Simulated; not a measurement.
# Au3In3Sm3, LDA +U: a self-consistent calculation at fixed positions

Program: an electronic-structure code (development build), plane waves with its own PAW datasets. The cell is disordered. It was generated, and needn't be a real material.

## Input

Lengths are in Å, energies in eV and positions fractional. Keys for the starting density, mixing and convergence are left out.

```yaml
crystal:
  lattice:
    - [6.233194, 0.074436, 0.93134]
    - [0.428024, 6.288903, -0.685568]
    - [1.084226, 0.014008, 5.860502]
  atoms:
    - { symbol: Au, position: [0.255031, 0.272017, 0.823668], spin: 0.0 }
    - { symbol: Au, position: [0.319699, 0.587506, 0.339619], spin: 0.0 }
    - { symbol: In, position: [0.054892, 0.248481, 0.486154], spin: 0.0 }
    - { symbol: In, position: [0.275515, 0.888056, 0.980265], spin: 0.0 }
    - { symbol: In, position: [0.962319, 0.535161, 0.196062], spin: 0.0 }
    - { symbol: Sm, position: [0.674597, 0.279904, 0.966972], spin: 5.0 }
    - { symbol: Sm, position: [0.568638, 0.966538, 0.413627], spin: 5.0 }
    - { symbol: Sm, position: [0.913942, 0.774379, 0.761391], spin: 5.0 }
    - { symbol: Au, position: [0.528925, 0.568122, 0.658353], spin: 0.0 }
kpoints:
  mp_grid: { grid: [3, 3, 3], shift: [0.0, 0.5, 0.0] }
magnetization:
  spin_polarized: true
scf:
  occupations: { method: fermi_dirac, width: 0.031 }
hamiltonian:
  pseudopotentials: { kind: paw }
  xc: lda
  hubbard: { projectors: atomic, sites: [{ species: Sm, l: f, u_eff: 3.95 }] }
basis:
  ecutwfc: 420
```

## Result

- Free energy: -79112.5669 eV per cell, -8790.2852 eV per atom (its zero depends on the PAW datasets)
- Energy extrapolated to zero smearing: -79112.5608 eV per cell
- Valence electrons: 144
- k-points at the start of the run: 14
- Spin: collinear
- Total spin moment of the cell: about 18.5 μB

Electrons near each atom are the smooth valence density's integral over a sphere (radii in Å: Au 1.40, In 1.40, Sm 1.40). The spheres may overlap, only waves up to 11 Å⁻¹ are summed, and the values aren't ionic charges. The spin moments are the program's own, from other spheres that don't overlap.

| Atom | Electrons | Spin moment, μB |
|---|---|---|
| Au 1 | 17.99 | 0.00 |
| Au 2 | 17.97 | 0.00 |
| In 3 | 11.58 | 0.00 |
| In 4 | 11.57 | 0.00 |
| In 5 | 11.66 | 0.00 |
| Sm 6 | 13.91 | 5.85 |
| Sm 7 | 13.85 | 5.85 |
| Sm 8 | 13.87 | 5.84 |
| Au 9 | 17.98 | -0.01 |

Long-wave Fourier components of the smooth valence density, as its integral over the cell times exp(-iG·r), in electrons:

| h k l | d, Å | Re | Im |
|---|---|---|---|
| 0 1 0 | 6.284 | -21.7 | 0.54 |
| 1 0 0 | 5.931 | -11.3 | -16.6 |
| 0 0 1 | 5.596 | -4.25 | 13.7 |
| 1 0 1 | 4.982 | 5.57 | -3.26 |
| 1 1 0 | 4.541 | -2.58 | 0.86 |
| 0 1 -1 | 4.450 | -1.61 | -12.9 |
| 1 -1 0 | 4.117 | 3.91 | 9.20 |
| 0 1 1 | 3.953 | 12.5 | -6.53 |
| 1 -1 1 | 3.949 | 4.75 | 4.38 |
| 1 1 1 | 3.860 | 6.60 | 4.05 |
| 1 0 -1 | 3.526 | 9.77 | 2.78 |
| 1 1 -1 | 3.266 | 2.14 | 3.17 |
| 0 2 0 | 3.142 | -6.70 | -2.68 |
| 2 0 1 | 3.079 | -24.7 | 2.92 |

This state isn't known to be the ground state. An open f shell has many self-consistent states, and a run often ends in a higher one.
